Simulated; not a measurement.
# KZnTe3, HSE06: a self-consistent calculation at fixed positions

Program: an electronic-structure code (development build), plane waves with its own PAW datasets. The cell is a known structure type with other elements put in, then strained and with its atoms displaced. It was generated, and needn't be a real material.

## Input

Lengths are in Å, energies in eV and positions fractional. Keys for the starting density, mixing and convergence are left out.

```yaml
crystal:
  lattice:
    - [4.783764, 0.055308, -0.028789]
    - [0.055308, 4.872566, 0.12143]
    - [-0.028789, 0.12143, 5.080002]
  atoms:
    - { symbol: K, position: [0.005468, 0.998316, 0.000766] }
    - { symbol: Zn, position: [0.500593, 0.50343, 0.49521] }
    - { symbol: Te, position: [0.48463, 0.476772, 0.011803] }
    - { symbol: Te, position: [0.00183, 0.520561, 0.478717] }
    - { symbol: Te, position: [0.495744, 0.993078, 0.459254] }
kpoints:
  mp_grid: { grid: [2, 2, 2], shift: [0, 0, 0] }
magnetization:
  spin_polarized: false
scf:
  occupations: { method: fermi_dirac, width: 0.0675 }
hamiltonian:
  pseudopotentials: { kind: paw }
  xc: hse06
basis:
  ecutwfc: 420
```

## Result

The hybrid ran on the mesh above. Its free energy and density were then corrected to a 4×4×4 mesh, by adding the change that a PBE run showed between the two meshes.

- Free energy: -25808.9564 eV per cell, -5161.7913 eV per atom (its zero depends on the PAW datasets)
- Valence electrons: 69
- k-points at the start of the run: 8
- Spin: not polarised

Electrons near each atom are the smooth valence density's integral over a sphere (radii in Å: K 1.40, Zn 1.40, Te 1.40). The spheres may overlap, only waves up to 11 Å⁻¹ are summed, and the values aren't ionic charges.

| Atom | Electrons |
|---|---|
| K 1 | 7.92 |
| Zn 2 | 12.16 |
| Te 3 | 14.23 |
| Te 4 | 14.29 |
| Te 5 | 14.25 |

Long-wave Fourier components of the smooth valence density, as its integral over the cell times exp(-iG·r), in electrons:

| h k l | d, Å | Re | Im |
|---|---|---|---|
| 0 0 1 | 5.075 | -15.7 | -6.33 |
| 0 1 0 | 4.867 | -15.8 | 0.64 |
| 1 0 0 | 4.783 | -15.9 | -1.91 |
| 0 1 1 | 3.602 | 4.69 | -3.82 |
| 1 0 -1 | 3.503 | 4.12 | -3.13 |
| 1 0 1 | 3.459 | 3.77 | 1.39 |
| 1 1 0 | 3.452 | 3.96 | 2.88 |
| 0 1 -1 | 3.430 | 4.21 | -3.16 |
| 1 -1 0 | 3.372 | 4.16 | -1.64 |
| 1 1 1 | 2.889 | 23.1 | 4.17 |
| 1 -1 -1 | 2.866 | 23.3 | -2.43 |
| 1 1 -1 | 2.821 | 22.3 | -0.90 |
| 1 -1 1 | 2.755 | 22.0 | 2.50 |
| 0 0 2 | 2.538 | 34.4 | 5.26 |

This state isn't known to be the ground state.
